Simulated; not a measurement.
# Si4P2, r2SCAN: a self-consistent calculation at fixed positions

Program: an electronic-structure code (development build), plane waves with its own PAW datasets. The cell is a known structure type with other elements put in, then strained and with its atoms displaced. It was generated, and needn't be a real material.

## Input

Lengths are in Å, energies in eV and positions fractional. Keys for the starting density, mixing and convergence are left out.

```yaml
crystal:
  lattice:
    - [0.043085, 4.036817, 0.040616]
    - [6.241685, -1.948862, 0.004985]
    - [-0.016175, -0.041928, -4.016567]
  atoms:
    - { symbol: Si, position: [0.989702, 0.071246, 0.993603] }
    - { symbol: Si, position: [0.246561, 0.32534, 0.359984] }
    - { symbol: Si, position: [0.727744, 0.620256, 0.520559] }
    - { symbol: Si, position: [0.566188, 0.019774, 0.466746] }
    - { symbol: P, position: [0.338859, 0.701594, 0.887534] }
    - { symbol: P, position: [0.641605, 0.317634, 0.963027] }
kpoints:
  mp_grid: { grid: [5, 3, 5], shift: [0.0, 0.5, 0.5] }
magnetization:
  spin_polarized: false
scf:
  occupations: { method: fermi_dirac, width: 0.0352 }
  lower_state_search: "off"
hamiltonian:
  pseudopotentials: { kind: paw }
  xc: r2scan
basis:
  ecutwfc: 500
```

## Result

- Free energy: -4069.7251 eV per cell, -678.2875 eV per atom (its zero depends on the PAW datasets)
- Energy extrapolated to zero smearing: -4069.7194 eV per cell
- Valence electrons: 26
- k-points at the start of the run: 38
- Spin: not polarised

Electrons near each atom are the smooth valence density's integral over a sphere (radii in Å: Si 1.40, P 1.39). The spheres may overlap, only waves up to 11 Å⁻¹ are summed, and the values aren't ionic charges.

| Atom | Electrons |
|---|---|
| Si 1 | 3.42 |
| Si 2 | 3.58 |
| Si 3 | 3.22 |
| Si 4 | 3.14 |
| P 5 | 4.32 |
| P 6 | 4.64 |

Long-wave Fourier components of the smooth valence density, as its integral over the cell times exp(-iG·r), in electrons:

| h k l | d, Å | Re | Im |
|---|---|---|---|
| 0 1 0 | 6.262 | -0.70 | -2.08 |
| 0 0 1 | 4.016 | 1.80 | 0.87 |
| 1 0 0 | 3.865 | -3.15 | 0.61 |
| 1 -1 0 | 3.817 | -0.04 | 0.79 |
| 0 1 -1 | 3.392 | 2.02 | -0.44 |
| 0 1 1 | 3.369 | -2.08 | -1.48 |
| 0 2 0 | 3.131 | -1.62 | -1.13 |
| 1 1 0 | 2.933 | 1.93 | -0.21 |
| 1 -2 0 | 2.871 | 1.01 | 1.96 |
| 1 0 -1 | 2.816 | 0.34 | 0.28 |
| 1 -1 -1 | 2.790 | -1.01 | 1.12 |
| 1 0 1 | 2.755 | -0.02 | -0.89 |
| 1 -1 1 | 2.744 | -1.04 | -1.08 |
| 0 2 -1 | 2.478 | -1.85 | 0.72 |

This state isn't known to be the ground state.
